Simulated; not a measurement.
# Mo2Ta2N2, PBE +U: a self-consistent calculation at fixed positions

Program: an electronic-structure code (development build), plane waves with its own PAW datasets. The cell is strained, with displaced atoms. It was generated, and needn't be a real material.

## Input

Lengths are in Å, energies in eV and positions fractional. Keys for the starting density, mixing and convergence are left out.

```yaml
crystal:
  lattice:
    - [3.074835, 0.020042, -0.023745]
    - [0.020042, 3.066079, -0.011117]
    - [-0.060114, -0.028145, 7.664643]
  atoms:
    - { symbol: Mo, position: [0.981532, 0.5758, 0.90706], spin: 2.0 }
    - { symbol: Mo, position: [0.477301, 0.983231, 0.107152], spin: -2.0 }
    - { symbol: Ta, position: [0.013438, 0.528816, 0.344846], spin: 0.0 }
    - { symbol: Ta, position: [0.513401, 0.003298, 0.681915], spin: 0.0 }
    - { symbol: "N", position: [0.053204, 0.488622, 0.600661], spin: 0.0 }
    - { symbol: "N", position: [0.502469, 0.037644, 0.360478], spin: 0.0 }
kpoints:
  mp_grid: { grid: [6, 6, 3], shift: [0.0, 0.5, 0.0] }
magnetization:
  spin_polarized: true
scf:
  occupations: { method: fermi_dirac, width: 0.0195 }
hamiltonian:
  pseudopotentials: { kind: paw }
  xc: pbe
  hubbard:
    projectors: all-electron-ortho-atomic
    sites:
      - { species: Mo, l: d, u_eff: 3.11 }
      - { species: "N", l: p, u_eff: 0.0 }
    v: [{ species: [Mo, "N"], l: [d, p], v: 0.3, r_cut: 2.338 }]
basis:
  ecutwfc: 420
```

## Result

- Free energy: -30539.8197 eV per cell, -5089.9699 eV per atom (its zero depends on the PAW datasets)
- Energy extrapolated to zero smearing: -30539.8183 eV per cell
- Valence electrons: 64
- k-points at the start of the run: 54
- Spin: collinear, with every site's spin moment under 0.01 μB

Electrons near each atom are the smooth valence density's integral over a sphere (radii in Å: Mo 1.40, Ta 1.40, N 1.02). The spheres may overlap, only waves up to 11 Å⁻¹ are summed, and the values aren't ionic charges.

| Atom | Electrons |
|---|---|
| Mo 1 | 13.14 |
| Mo 2 | 13.33 |
| Ta 3 | 11.84 |
| Ta 4 | 11.51 |
| N 5 | 5.12 |
| N 6 | 5.21 |

Long-wave Fourier components of the smooth valence density, as its integral over the cell times exp(-iG·r), in electrons:

| h k l | d, Å | Re | Im |
|---|---|---|---|
| 0 0 1 | 7.664 | 2.51 | -0.81 |
| 0 0 2 | 3.832 | -2.19 | 1.08 |
| 1 0 0 | 3.074 | -0.14 | -1.33 |
| 0 1 0 | 3.066 | 0.84 | 4.54 |
| 1 0 -1 | 2.869 | 0.44 | -1.26 |
| 0 1 -1 | 2.853 | 2.55 | 5.35 |
| 0 1 1 | 2.840 | 0.95 | 1.80 |
| 1 0 1 | 2.838 | -2.28 | 2.93 |
| 0 0 3 | 2.555 | 9.57 | -0.79 |
| 1 0 -2 | 2.416 | 5.41 | -14.4 |
| 0 1 -2 | 2.402 | -1.17 | 14.3 |
| 0 1 2 | 2.386 | -5.77 | -12.2 |
| 1 0 2 | 2.380 | 1.95 | 13.4 |
| 1 1 0 | 2.185 | -22.4 | 3.29 |

This state isn't known to be the ground state.
